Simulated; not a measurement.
# HoSi2Pt2N2Ag2O2C2, r2SCAN: a self-consistent calculation at fixed positions

Program: an electronic-structure code (development build), plane waves with its own PAW datasets. The cell is a stack of two films. It was generated, and needn't be a real material.

## Input

Lengths are in Å, energies in eV and positions fractional. Keys for the starting density, mixing and convergence are left out.

```yaml
crystal:
  lattice:
    - [6.109543, -0.037386, -0.01208]
    - [0.034207, -5.585916, -0.008135]
    - [-0.012786, 0.00941, 6.411223]
  atoms:
    - { symbol: Ho, position: [0.50087, 0.317307, 0.170373] }
    - { symbol: Si, position: [0.019856, 0.125828, 0.108851] }
    - { symbol: Si, position: [0.005789, 0.504118, 0.282567] }
    - { symbol: Pt, position: [0.253516, 0.817947, 0.202378] }
    - { symbol: Pt, position: [0.75712, 0.839701, 0.187746] }
    - { symbol: "N", position: [0.817671, 0.888526, 0.89326] }
    - { symbol: "N", position: [0.301289, 0.3206, 0.658746] }
    - { symbol: Ag, position: [0.539362, 0.099388, 0.785082] }
    - { symbol: Ag, position: [0.050461, 0.147866, 0.80512] }
    - { symbol: O, position: [0.797702, 0.493149, 0.50213] }
    - { symbol: O, position: [0.316034, 0.750112, 0.555269] }
    - { symbol: C, position: [0.806105, 0.706828, 0.429299] }
    - { symbol: C, position: [0.309132, 0.52984, 0.632761] }
kpoints:
  mp_grid: { grid: [3, 3, 3], shift: [0.0, 0.5, 0.0] }
magnetization:
  spin_polarized: false
scf:
  occupations: { method: fermi_dirac }
  lower_state_search: standard
hamiltonian:
  pseudopotentials: { kind: paw }
  xc: r2scan
basis:
  ecutwfc: 500
```

## Result

- Free energy: -55286.5839 eV per cell, -4252.8141 eV per atom (its zero depends on the PAW datasets)
- Energy extrapolated to zero smearing: -55286.3321 eV per cell
- Valence electrons: 133
- k-points at the start of the run: 14
- Spin: not polarised

Electrons near each atom are the smooth valence density's integral over a sphere (radii in Å: Ho 1.40, Si 1.40, Pt 1.40, N 1.02, Ag 1.40, O 0.95, C 1.06). The spheres may overlap, only waves up to 11 Å⁻¹ are summed, and the values aren't ionic charges.

| Atom | Electrons |
|---|---|
| Ho 1 | 18.85 |
| Si 2 | 4.65 |
| Si 3 | 4.02 |
| Pt 4 | 17.10 |
| Pt 5 | 17.80 |
| N 6 | 4.78 |
| N 7 | 5.50 |
| Ag 8 | 18.18 |
| Ag 9 | 18.54 |
| O 10 | 5.94 |
| O 11 | 5.78 |
| C 12 | 4.89 |
| C 13 | 5.08 |

Long-wave Fourier components of the smooth valence density, as its integral over the cell times exp(-iG·r), in electrons:

| h k l | d, Å | Re | Im |
|---|---|---|---|
| 0 0 1 | 6.411 | 16.0 | -8.59 |
| 1 0 0 | 6.109 | -12.7 | -1.47 |
| 0 1 0 | 5.586 | 22.0 | -6.13 |
| 1 0 -1 | 4.431 | -8.20 | -3.90 |
| 1 0 1 | 4.414 | 3.22 | 12.0 |
| 0 1 -1 | 4.218 | -9.82 | -23.5 |
| 0 1 1 | 4.205 | 49.0 | 4.19 |
| 1 1 0 | 4.148 | 0.11 | 14.6 |
| 1 -1 0 | 4.097 | 7.73 | -8.40 |
| 1 1 -1 | 3.490 | -7.16 | 20.3 |
| 1 1 1 | 3.475 | 11.4 | 0.73 |
| 1 -1 -1 | 3.453 | 26.7 | 2.34 |
| 1 -1 1 | 3.452 | -7.27 | -2.47 |
| 0 0 2 | 3.206 | -39.8 | -16.4 |

This state isn't known to be the ground state.
